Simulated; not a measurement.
# Cs2I6N2Sn2Cd2S8Li4, a composed functional: a self-consistent calculation at fixed positions

Program: an electronic-structure code (development build), plane waves with its own PAW datasets. The cell is a stack of two films. It was generated, and needn't be a real material.

## Input

Lengths are in Å, energies in eV and positions fractional. Keys for the starting density, mixing and convergence are left out.

```yaml
crystal:
  lattice:
    - [7.927158, 0.023696, 0.028446]
    - [0.020254, 6.832118, 0.078791]
    - [0.050628, 0.16406, 13.677161]
  atoms:
    - { symbol: Cs, position: [0.37215, 0.631575, 0.1958] }
    - { symbol: Cs, position: [0.878089, 0.142044, 0.373799] }
    - { symbol: I, position: [0.656353, 0.08555, 0.13088] }
    - { symbol: I, position: [0.895809, 0.634531, 0.204146] }
    - { symbol: I, position: [0.13763, 0.099996, 0.131797] }
    - { symbol: I, position: [0.648547, 0.630267, 0.443578] }
    - { symbol: I, position: [0.394968, 0.110998, 0.365145] }
    - { symbol: I, position: [0.111196, 0.615997, 0.43982] }
    - { symbol: "N", position: [0.890185, 0.370534, 0.040944] }
    - { symbol: "N", position: [0.910976, 0.857854, 0.029374] }
    - { symbol: Sn, position: [0.379363, 0.916451, 0.673186] }
    - { symbol: Sn, position: [0.888511, 0.584154, 0.892221] }
    - { symbol: Cd, position: [0.408189, 0.619048, 0.898047] }
    - { symbol: Cd, position: [0.907121, 0.931433, 0.654085] }
    - { symbol: S, position: [0.40123, 0.96257, 0.82412] }
    - { symbol: S, position: [0.900668, 0.602952, 0.608021] }
    - { symbol: S, position: [0.359375, 0.569704, 0.624072] }
    - { symbol: S, position: [0.890804, 0.929072, 0.853684] }
    - { symbol: S, position: [0.121627, 0.106669, 0.597925] }
    - { symbol: S, position: [0.132847, 0.427031, 0.845587] }
    - { symbol: S, position: [0.633433, 0.070057, 0.602491] }
    - { symbol: S, position: [0.638008, 0.426369, 0.845803] }
    - { symbol: Li, position: [0.126386, 0.104683, 0.887183] }
    - { symbol: Li, position: [0.16302, 0.448742, 0.661564] }
    - { symbol: Li, position: [0.629214, 0.059958, 0.886066] }
    - { symbol: Li, position: [0.644724, 0.431412, 0.656969] }
kpoints:
  mp_grid: { grid: [3, 3, 2], shift: [0.0, 0.0, 0.5] }
magnetization:
  spin_polarized: false
scf:
  occupations: { method: fermi_dirac, width: 0.0901 }
  lower_state_search: "off"
hamiltonian:
  pseudopotentials: { kind: paw }
  xc:
    exchange: { pbe: { weight: 1.0, kappa: 0.835, mu: 0.1683 } }
    correlation: pbesol
basis:
  ecutwfc: 420
```

## Result

- Free energy: -93282.0445 eV per cell, -3587.7709 eV per atom (its zero depends on the PAW datasets)
- Energy extrapolated to zero smearing: -93281.7776 eV per cell
- Valence electrons: 258
- k-points at the start of the run: 9
- Spin: not polarised

Electrons near each atom are the smooth valence density's integral over a sphere (radii in Å: Cs 1.40, I 1.40, N 1.02, Sn 1.40, Cd 1.40, S 1.32, Li 1.40). The spheres may overlap, only waves up to 11 Å⁻¹ are summed, and the values aren't ionic charges.

| Atom | Electrons |
|---|---|
| Cs 1 | 6.68 |
| Cs 2 | 6.69 |
| I 3 | 14.94 |
| I 4 | 14.92 |
| I 5 | 14.95 |
| I 6 | 14.99 |
| I 7 | 15.00 |
| I 8 | 14.96 |
| N 9 | 4.21 |
| N 10 | 4.21 |
| Sn 11 | 12.51 |
| Sn 12 | 12.37 |
| Cd 13 | 18.72 |
| Cd 14 | 19.08 |
| S 15 | 5.66 |
| S 16 | 5.27 |
| S 17 | 5.35 |
| S 18 | 5.33 |
| S 19 | 5.38 |
| S 20 | 5.39 |
| S 21 | 5.30 |
| S 22 | 5.41 |
| Li 23 | 2.88 |
| Li 24 | 3.63 |
| Li 25 | 3.02 |
| Li 26 | 2.71 |

Long-wave Fourier components of the smooth valence density, as its integral over the cell times exp(-iG·r), in electrons:

| h k l | d, Å | Re | Im |
|---|---|---|---|
| 0 0 1 | 13.674 | -3.61 | 10.1 |
| 1 0 0 | 7.927 | 13.4 | 7.99 |
| 1 0 1 | 6.879 | 6.64 | 0.76 |
| 0 0 2 | 6.837 | -2.53 | -3.21 |
| 1 0 -1 | 6.837 | -1.70 | 9.16 |
| 0 1 0 | 6.831 | 7.86 | 32.4 |
| 0 1 1 | 6.169 | -24.9 | -10.4 |
| 0 1 -1 | 6.054 | 13.2 | -7.85 |
| 1 0 2 | 5.196 | 13.7 | -19.6 |
| 1 1 0 | 5.189 | -10.8 | 4.22 |
| 1 -1 0 | 5.160 | 2.69 | -8.47 |
| 1 0 -2 | 5.159 | -8.82 | 29.9 |
| 0 1 2 | 4.890 | -30.6 | -45.2 |
| 1 1 1 | 4.888 | 9.86 | 14.5 |

This state isn't known to be the ground state.
